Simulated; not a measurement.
# Be4, a composed functional: a self-consistent calculation at fixed positions

Program: an electronic-structure code (development build), plane waves with its own PAW datasets. The cell is a slab in vacuum. It was generated, and needn't be a real material.

## Input

Lengths are in Å, energies in eV and positions fractional. Keys for the starting density, mixing and convergence are left out.

```yaml
crystal:
  lattice:
    - [2.323163, 0.0, 0.0]
    - [1.154308, -2.019849, 0.0]
    - [0.0, 0.0, 17.250051]
  atoms:
    - { symbol: Be, position: [0.405293, 0.257484, 0.15225] }
    - { symbol: Be, position: [0.259811, 0.440399, 0.374999] }
    - { symbol: Be, position: [0.638381, 0.731641, 0.049761] }
    - { symbol: Be, position: [0.569764, 0.656789, 0.27699] }
kpoints:
  mp_grid: { grid: [9, 9, 1], shift: [0.0, 0.5, 0.0] }
magnetization:
  spin_polarized: false
scf:
  occupations: { method: gaussian, width: 0.1286 }
  lower_state_search: "off"
hamiltonian:
  pseudopotentials: { kind: paw }
  xc:
    exchange: { pbe: { weight: 1.0, kappa: 0.955, mu: 0.2278 } }
    correlation: lyp
basis:
  ecutwfc: 420
```

## Result

- Free energy: -370.7725 eV per cell, -92.6931 eV per atom (its zero depends on the PAW datasets)
- Energy extrapolated to zero smearing: -370.7682 eV per cell
- Valence electrons: 8
- k-points at the start of the run: 41
- Spin: not polarised

Electrons near each atom are the smooth valence density's integral over a sphere (radii in Å: Be 1.31). The spheres may overlap, only waves up to 11 Å⁻¹ are summed, and the values aren't ionic charges.

| Atom | Electrons |
|---|---|
| Be 1 | 2.10 |
| Be 2 | 2.04 |
| Be 3 | 1.98 |
| Be 4 | 2.16 |

Long-wave Fourier components of the smooth valence density, as its integral over the cell times exp(-iG·r), in electrons:

| h k l | d, Å | Re | Im |
|---|---|---|---|
| 0 0 1 | 17.250 | 1.25 | -5.43 |
| 0 0 2 | 8.625 | -0.81 | -0.33 |
| 0 0 3 | 5.750 | 1.21 | -1.32 |
| 0 0 4 | 4.312 | -0.82 | -1.15 |
| 0 0 5 | 3.450 | -0.10 | 0.10 |
| 0 0 6 | 2.875 | 0.04 | -0.30 |
| 0 0 7 | 2.464 | 0.07 | -0.07 |
| 0 0 8 | 2.156 | 0.08 | -0.34 |
| 0 1 0 | 2.020 | -0.10 | 0.01 |
| 1 0 0 | 2.017 | -0.16 | -0.02 |
| 1 1 0 | 2.011 | -0.06 | -0.01 |
| 0 1 1 | 2.006 | 0.04 | 0.03 |
| 0 1 -1 | 2.006 | -0.02 | -0.15 |
| 1 0 1 | 2.003 | -0.04 | 0.10 |

This state isn't known to be the ground state.
